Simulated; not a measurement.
# BaAlGeH, B3LYP: a self-consistent calculation at fixed positions

Program: an electronic-structure code (development build), plane waves with its own PAW datasets. The cell is strained, with displaced atoms. It was generated, and needn't be a real material.

## Input

Lengths are in Å, energies in eV and positions fractional. Keys for the starting density, mixing and convergence are left out.

```yaml
crystal:
  lattice:
    - [2.217577, 3.881151, 0.032991]
    - [-2.226162, 3.886107, -0.017231]
    - [0.060293, 0.010923, 5.47121]
  atoms:
    - { symbol: Ba, position: [0.989387, 0.014112, 0.002769] }
    - { symbol: Al, position: [0.689781, 0.645126, 0.552128] }
    - { symbol: Ge, position: [0.343863, 0.332296, 0.458506] }
    - { symbol: H, position: [0.652548, 0.686526, 0.878749] }
kpoints:
  mp_grid: { grid: [3, 3, 2], shift: [0, 0, 0] }
magnetization:
  spin_polarized: false
scf:
  occupations: { method: fermi_dirac }
hamiltonian:
  pseudopotentials: { kind: paw }
  xc: b3lyp
basis:
  ecutwfc: 420
```

## Result

The hybrid ran on the mesh above. Its free energy and density were then corrected to a 5×5×4 mesh, by adding the change that a BLYP run showed between the two meshes.

- Free energy: -10828.9901 eV per cell, -2707.2475 eV per atom (its zero depends on the PAW datasets)
- Valence electrons: 28
- k-points at the start of the run: 10
- Spin: not polarised

Electrons near each atom are the smooth valence density's integral over a sphere (radii in Å: Ba 1.40, Al 1.40, Ge 1.40, H 0.66). The spheres may overlap, only waves up to 11 Å⁻¹ are summed, and the values aren't ionic charges.

| Atom | Electrons |
|---|---|
| Ba 1 | 7.33 |
| Al 2 | 2.06 |
| Ge 3 | 13.00 |
| H 4 | 0.70 |

Long-wave Fourier components of the smooth valence density, as its integral over the cell times exp(-iG·r), in electrons:

| h k l | d, Å | Re | Im |
|---|---|---|---|
| 0 0 1 | 5.470 | -6.20 | -2.09 |
| 1 1 0 | 3.884 | -1.04 | 8.21 |
| 0 1 0 | 3.860 | -1.57 | -8.47 |
| 1 0 0 | 3.853 | -2.18 | -7.22 |
| 1 0 1 | 3.182 | 6.25 | 9.28 |
| 0 1 -1 | 3.180 | 11.7 | 7.32 |
| 1 1 1 | 3.173 | 11.1 | -8.07 |
| 1 1 -1 | 3.161 | 5.08 | -9.45 |
| 0 1 1 | 3.128 | 5.62 | 9.01 |
| 1 0 -1 | 3.119 | 11.6 | 7.21 |
| 0 0 2 | 2.735 | 11.0 | 5.00 |
| 1 0 2 | 2.253 | 0.63 | -8.14 |
| 0 1 -2 | 2.250 | -4.60 | -3.83 |
| 1 1 2 | 2.240 | -4.43 | 3.89 |

This state isn't known to be the ground state.
